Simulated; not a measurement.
# Ba2Cu3O4K2, PBE: a self-consistent calculation at fixed positions

Program: an electronic-structure code (development build), plane waves with its own PAW datasets. The cell is disordered. It was generated, and needn't be a real material.

## Input

Lengths are in Å, energies in eV and positions fractional. Keys for the starting density, mixing and convergence are left out.

```yaml
crystal:
  lattice:
    - [7.18004, 0.301766, -0.853516]
    - [0.055075, 5.519766, 0.316378]
    - [-0.457072, 0.604775, 6.295051]
  atoms:
    - { symbol: Ba, position: [0.652877, 0.183843, 0.362402] }
    - { symbol: Ba, position: [0.144436, 0.997419, 0.389943] }
    - { symbol: Cu, position: [0.534421, 0.687747, 0.561344] }
    - { symbol: Cu, position: [0.284834, 0.500246, 0.306678] }
    - { symbol: Cu, position: [0.129607, 0.435499, 0.645321] }
    - { symbol: O, position: [0.247307, 0.226231, 0.999639] }
    - { symbol: O, position: [0.311132, 0.037736, 0.80843] }
    - { symbol: O, position: [0.267265, 0.821728, 0.065674] }
    - { symbol: O, position: [0.155911, 0.553661, 0.962778] }
    - { symbol: K, position: [0.600452, 0.736304, 0.029726] }
    - { symbol: K, position: [0.953919, 0.995972, 0.845902] }
kpoints:
  mp_grid: { grid: [3, 4, 3], shift: [0.0, 0.5, 0.5] }
magnetization:
  spin_polarized: false
scf:
  occupations: { method: fermi_dirac }
  lower_state_search: "off"
hamiltonian:
  pseudopotentials: { kind: paw }
  xc: pbe
basis:
  ecutwfc: 420
```

## Result

- Free energy: -37108.0629 eV per cell, -3373.4603 eV per atom (its zero depends on the PAW datasets)
- Energy extrapolated to zero smearing: -37107.9521 eV per cell
- Valence electrons: 119
- k-points at the start of the run: 18
- Spin: not polarised

Electrons near each atom are the smooth valence density's integral over a sphere (radii in Å: Ba 1.40, Cu 1.40, O 0.95, K 1.40). The spheres may overlap, only waves up to 11 Å⁻¹ are summed, and the values aren't ionic charges.

| Atom | Electrons |
|---|---|
| Ba 1 | 7.41 |
| Ba 2 | 7.46 |
| Cu 3 | 18.27 |
| Cu 4 | 18.49 |
| Cu 5 | 18.25 |
| O 6 | 5.37 |
| O 7 | 5.39 |
| O 8 | 5.45 |
| O 9 | 5.39 |
| K 10 | 7.89 |
| K 11 | 7.93 |

Long-wave Fourier components of the smooth valence density, as its integral over the cell times exp(-iG·r), in electrons:

| h k l | d, Å | Re | Im |
|---|---|---|---|
| 1 0 0 | 7.093 | -7.10 | -41.4 |
| 0 0 1 | 6.149 | -14.2 | 3.00 |
| 0 1 0 | 5.450 | -20.5 | 10.7 |
| 1 0 -1 | 5.168 | 12.8 | -13.3 |
| 1 1 0 | 4.487 | -4.63 | 0.20 |
| 0 1 1 | 4.454 | 17.5 | 3.94 |
| 1 0 1 | 4.255 | 5.05 | 10.5 |
| 1 -1 0 | 4.173 | 11.0 | 41.3 |
| 1 -1 -1 | 3.914 | 0.80 | -20.9 |
| 0 1 -1 | 3.785 | 18.5 | -4.77 |
| 1 1 1 | 3.644 | 13.5 | -15.4 |
| 1 1 -1 | 3.605 | -16.6 | 18.2 |
| 2 0 0 | 3.546 | -11.4 | -26.4 |
| 2 0 -1 | 3.367 | -23.0 | -8.01 |

This state isn't known to be the ground state.
